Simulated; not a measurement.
# In2La, r2SCAN: a self-consistent calculation at fixed positions

Program: an electronic-structure code (development build), plane waves with its own PAW datasets. The cell is a known structure type with other elements put in, then strained and with its atoms displaced. It was generated, and needn't be a real material.

## Input

Lengths are in Å, energies in eV and positions fractional. Keys for the starting density, mixing and convergence are left out.

```yaml
crystal:
  lattice:
    - [2.520176, 4.371749, -0.003393]
    - [-2.460809, 4.337473, 0.002203]
    - [-0.004039, -0.000496, 3.620054]
  atoms:
    - { symbol: In, position: [0.326801, 0.328855, 0.430453] }
    - { symbol: In, position: [0.682596, 0.658766, 0.522778] }
    - { symbol: La, position: [0.002662, 0.005847, 0.019348] }
kpoints:
  mp_grid: { grid: [4, 4, 5], shift: [0.5, 0.5, 0.0] }
magnetization:
  spin_polarized: false
scf:
  occupations: { method: fermi_dirac, width: 0.0115 }
  lower_state_search: "off"
hamiltonian:
  pseudopotentials: { kind: paw }
  xc: r2scan
basis:
  ecutwfc: 500
```

## Result

- Free energy: -17489.9950 eV per cell, -5829.9983 eV per atom (its zero depends on the PAW datasets)
- Energy extrapolated to zero smearing: -17489.9943 eV per cell
- Valence electrons: 37
- k-points at the start of the run: 40
- Spin: not polarised

Electrons near each atom are the smooth valence density's integral over a sphere (radii in Å: In 1.40, La 1.40). The spheres may overlap, only waves up to 11 Å⁻¹ are summed, and the values aren't ionic charges.

| Atom | Electrons |
|---|---|
| In 1 | 11.59 |
| In 2 | 11.57 |
| La 3 | 8.26 |

Long-wave Fourier components of the smooth valence density, as its integral over the cell times exp(-iG·r), in electrons:

| h k l | d, Å | Re | Im |
|---|---|---|---|
| 1 1 0 | 4.354 | -4.35 | -0.46 |
| 1 0 0 | 4.349 | -2.09 | 0.14 |
| 0 1 0 | 4.298 | -3.52 | -0.64 |
| 0 0 1 | 3.620 | -11.4 | -3.11 |
| 1 0 -1 | 2.785 | 12.8 | -1.33 |
| 1 1 -1 | 2.784 | 7.37 | -0.31 |
| 1 1 1 | 2.783 | 14.0 | 1.11 |
| 1 0 1 | 2.780 | 5.55 | -0.21 |
| 0 1 1 | 2.771 | 6.61 | 0.10 |
| 0 1 -1 | 2.766 | 13.5 | -0.83 |
| 2 1 0 | 2.523 | 15.4 | -0.45 |
| 1 2 0 | 2.493 | 15.2 | 0.35 |
| 1 -1 0 | 2.490 | 15.2 | -0.80 |
| 2 2 0 | 2.177 | -2.20 | -0.29 |

This state isn't known to be the ground state.
